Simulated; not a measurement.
# Ca4Se4, PBE: a self-consistent calculation at fixed positions

Program: an electronic-structure code (development build), plane waves with its own PAW datasets. The cell is strained, with displaced atoms. It was generated, and needn't be a real material.

## Input

Lengths are in Å, energies in eV and positions fractional. Keys for the starting density, mixing and convergence are left out.

```yaml
crystal:
  lattice:
    - [-2.949538, 2.84156, 5.796179]
    - [2.943893, -3.012398, 5.878776]
    - [2.962487, 2.94275, -0.044121]
  atoms:
    - { symbol: Ca, position: [0.977327, 0.017327, 0.989036] }
    - { symbol: Ca, position: [0.01434, 0.509819, 0.567085] }
    - { symbol: Ca, position: [0.500985, 0.001583, 0.523022] }
    - { symbol: Ca, position: [0.505306, 0.509282, 0.974287] }
    - { symbol: Se, position: [0.244855, 0.244148, 0.02406] }
    - { symbol: Se, position: [0.249731, 0.75488, 0.535451] }
    - { symbol: Se, position: [0.706232, 0.249678, 0.484723] }
    - { symbol: Se, position: [0.72684, 0.784888, 0.985437] }
kpoints:
  mp_grid: { grid: [3, 3, 4], shift: [0.5, 0.5, 0.0] }
magnetization:
  spin_polarized: false
scf:
  occupations: { method: fermi_dirac }
  lower_state_search: "off"
hamiltonian:
  pseudopotentials: { kind: paw }
  xc: pbe
total_charge: -1
basis:
  ecutwfc: 420
```

## Result

- Free energy: -29149.3157 eV per cell, -3643.6645 eV per atom (its zero depends on the PAW datasets)
- Energy extrapolated to zero smearing: -29149.2645 eV per cell
- Valence electrons: 105
- k-points at the start of the run: 19
- Spin: not polarised

Electrons near each atom are the smooth valence density's integral over a sphere (radii in Å: Ca 1.40, Se 1.40). The spheres may overlap, only waves up to 11 Å⁻¹ are summed, and the values aren't ionic charges.

| Atom | Electrons |
|---|---|
| Ca 1 | 8.54 |
| Ca 2 | 8.50 |
| Ca 3 | 8.66 |
| Ca 4 | 8.56 |
| Se 5 | 15.19 |
| Se 6 | 15.20 |
| Se 7 | 15.22 |
| Se 8 | 15.23 |

Long-wave Fourier components of the smooth valence density, as its integral over the cell times exp(-iG·r), in electrons:

| h k l | d, Å | Re | Im |
|---|---|---|---|
| 0 1 0 | 6.832 | 4.26 | -0.34 |
| 1 0 0 | 6.704 | -5.80 | 0.06 |
| 1 1 0 | 5.836 | -0.42 | 4.50 |
| 0 0 1 | 4.175 | 0.77 | 6.45 |
| 1 -1 0 | 4.153 | -0.60 | 2.79 |
| 0 1 -1 | 3.573 | 9.13 | 1.47 |
| 1 0 -1 | 3.573 | 1.46 | 0.60 |
| 0 1 1 | 3.552 | -4.75 | -2.59 |
| 1 2 0 | 3.550 | -0.87 | 0.18 |
| 1 0 1 | 3.516 | 3.46 | 2.95 |
| 2 1 0 | 3.496 | -6.84 | 1.47 |
| 1 1 -1 | 3.430 | -22.2 | -4.42 |
| 0 2 0 | 3.416 | -21.7 | 1.89 |
| 1 1 1 | 3.362 | -22.3 | -3.90 |

This state isn't known to be the ground state.
